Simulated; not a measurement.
# Cd2In4S8, r2SCAN: a self-consistent calculation at fixed positions

Program: an electronic-structure code (development build), plane waves with its own PAW datasets. The cell is strained, with displaced atoms. It was generated, and needn't be a real material.

## Input

Lengths are in Å, energies in eV and positions fractional. Keys for the starting density, mixing and convergence are left out.

```yaml
crystal:
  lattice:
    - [0.016301, 5.303527, 5.385019]
    - [5.480533, -0.047978, 5.449298]
    - [5.568522, 5.455795, -0.135967]
  atoms:
    - { symbol: Cd, position: [0.001258, 0.005515, 0.994713] }
    - { symbol: Cd, position: [0.267794, 0.249419, 0.235942] }
    - { symbol: In, position: [0.622518, 0.633698, 0.634368] }
    - { symbol: In, position: [0.12397, 0.604834, 0.625345] }
    - { symbol: In, position: [0.643359, 0.595403, 0.127708] }
    - { symbol: In, position: [0.647238, 0.113087, 0.622671] }
    - { symbol: S, position: [0.409777, 0.368126, 0.396076] }
    - { symbol: S, position: [0.409956, 0.845518, 0.864673] }
    - { symbol: S, position: [0.410228, 0.384414, 0.829154] }
    - { symbol: S, position: [0.861655, 0.423345, 0.844647] }
    - { symbol: S, position: [0.848622, 0.366924, 0.403358] }
    - { symbol: S, position: [0.86512, 0.858632, 0.861154] }
    - { symbol: S, position: [0.3919, 0.843835, 0.37684] }
    - { symbol: S, position: [0.837527, 0.875415, 0.415424] }
kpoints:
  mp_grid: { grid: [3, 3, 3], shift: [0.5, 0.5, 0.0] }
magnetization:
  spin_polarized: false
scf:
  occupations: { method: gaussian, width: 0.0643 }
  lower_state_search: "off"
hamiltonian:
  pseudopotentials: { kind: paw }
  xc: r2scan
basis:
  ecutwfc: 500
```

## Result

- Free energy: -46240.3913 eV per cell, -3302.8851 eV per atom (its zero depends on the PAW datasets)
- Energy extrapolated to zero smearing: -46240.3913 eV per cell
- Valence electrons: 140
- k-points at the start of the run: 14
- Spin: not polarised

Electrons near each atom are the smooth valence density's integral over a sphere (radii in Å: Cd 1.40, In 1.40, S 1.32). The spheres may overlap, only waves up to 11 Å⁻¹ are summed, and the values aren't ionic charges.

| Atom | Electrons |
|---|---|
| Cd 1 | 18.60 |
| Cd 2 | 18.62 |
| In 3 | 11.55 |
| In 4 | 11.37 |
| In 5 | 11.35 |
| In 6 | 11.52 |
| S 7 | 5.42 |
| S 8 | 5.41 |
| S 9 | 5.38 |
| S 10 | 5.49 |
| S 11 | 5.38 |
| S 12 | 5.38 |
| S 13 | 5.32 |
| S 14 | 5.42 |

Long-wave Fourier components of the smooth valence density, as the integral over the cell of the density times exp(-iG·r), in electrons:

| h k l | d, Å | Re | Im |
|---|---|---|---|
| 0 0 1 | 6.459 | -0.37 | 2.94 |
| 0 1 0 | 6.323 | -1.51 | -1.69 |
| 1 1 1 | 6.247 | 1.84 | -2.02 |
| 1 0 0 | 6.221 | -2.30 | 4.20 |
| 0 1 1 | 5.515 | -3.41 | -1.53 |
| 1 1 0 | 5.482 | 0.21 | 0.82 |
| 1 0 1 | 5.400 | -0.82 | 0.32 |
| 0 1 -1 | 3.920 | 31.7 | -0.14 |
| 1 0 -1 | 3.913 | 31.7 | -4.96 |
| 1 1 2 | 3.895 | 31.6 | 4.34 |
| 1 2 1 | 3.864 | 30.9 | 5.40 |
| 1 -1 0 | 3.823 | 30.8 | -0.48 |
| 2 1 1 | 3.779 | 30.9 | -4.25 |
| 0 1 2 | 3.358 | 22.9 | 25.5 |

This state isn't known to be the ground state.
